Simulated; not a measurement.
# Pb2O7N2F2, PBE: a self-consistent calculation at fixed positions

Program: an electronic-structure code (development build), plane waves with its own PAW datasets. The cell is disordered. It was generated, and needn't be a real material.

## Input

Lengths are in Å, energies in eV and positions fractional. Keys for the starting density, mixing and convergence are left out.

```yaml
crystal:
  lattice:
    - [6.473175, -0.165772, 0.839173]
    - [0.024711, 6.608003, -0.589124]
    - [-0.174734, 0.584109, 4.774932]
  atoms:
    - { symbol: Pb, position: [0.411497, 0.568393, 0.531983] }
    - { symbol: Pb, position: [0.901721, 0.650981, 0.734972] }
    - { symbol: O, position: [0.931352, 0.021929, 0.01299] }
    - { symbol: O, position: [0.522189, 0.921529, 0.933374] }
    - { symbol: O, position: [0.738009, 0.290618, 0.037221] }
    - { symbol: O, position: [0.749966, 0.137004, 0.613975] }
    - { symbol: O, position: [0.401093, 0.341038, 0.048076] }
    - { symbol: O, position: [0.130412, 0.77762, 0.198555] }
    - { symbol: "N", position: [0.069029, 0.403784, 0.212834] }
    - { symbol: "N", position: [0.075579, 0.077793, 0.416584] }
    - { symbol: F, position: [0.514908, 0.110339, 0.318695] }
    - { symbol: F, position: [0.707477, 0.861286, 0.31184] }
    - { symbol: O, position: [0.29086, 0.122988, 0.75409] }
kpoints:
  mp_grid: { grid: [3, 3, 4], shift: [0.5, 0.5, 0.0] }
magnetization:
  spin_polarized: false
scf:
  occupations: { method: fermi_dirac }
  lower_state_search: "off"
hamiltonian:
  pseudopotentials: { kind: paw }
  xc: pbe
basis:
  ecutwfc: 420
```

## Result

- Free energy: -30124.6773 eV per cell, -2317.2829 eV per atom (its zero depends on the PAW datasets)
- Energy extrapolated to zero smearing: -30124.3800 eV per cell
- Valence electrons: 94
- k-points at the start of the run: 19
- Spin: not polarised

Electrons near each atom are the smooth valence density's integral over a sphere (radii in Å: Pb 1.40, O 0.95, N 1.02, F 0.96). The spheres may overlap, only waves up to 11 Å⁻¹ are summed, and the values aren't ionic charges.

| Atom | Electrons |
|---|---|
| Pb 1 | 11.64 |
| Pb 2 | 11.64 |
| O 3 | 5.09 |
| O 4 | 5.09 |
| O 5 | 5.12 |
| O 6 | 5.06 |
| O 7 | 5.17 |
| O 8 | 5.21 |
| N 9 | 4.07 |
| N 10 | 3.96 |
| F 11 | 6.39 |
| F 12 | 6.50 |
| O 13 | 5.08 |

Long-wave Fourier components of the smooth valence density, as its integral over the cell times exp(-iG·r), in electrons:

| h k l | d, Å | Re | Im |
|---|---|---|---|
| 0 1 0 | 6.626 | 6.92 | -0.28 |
| 1 0 0 | 6.500 | -3.70 | 5.15 |
| 0 0 1 | 4.792 | -0.61 | -2.90 |
| 1 -1 0 | 4.726 | 1.48 | 0.51 |
| 1 1 0 | 4.559 | -2.70 | 15.1 |
| 1 0 1 | 4.033 | 2.15 | 4.86 |
| 0 1 1 | 3.950 | 1.52 | -12.6 |
| 0 1 -1 | 3.819 | 7.57 | -0.32 |
| 1 0 -1 | 3.702 | 7.08 | 0.29 |
| 1 1 1 | 3.457 | 2.88 | -3.46 |
| 1 -1 1 | 3.434 | 2.99 | -4.72 |
| 0 2 0 | 3.313 | 1.86 | -11.7 |
| 1 -1 -1 | 3.300 | -12.6 | -10.0 |
| 2 0 0 | 3.250 | 6.47 | 8.97 |

This state isn't known to be the ground state.
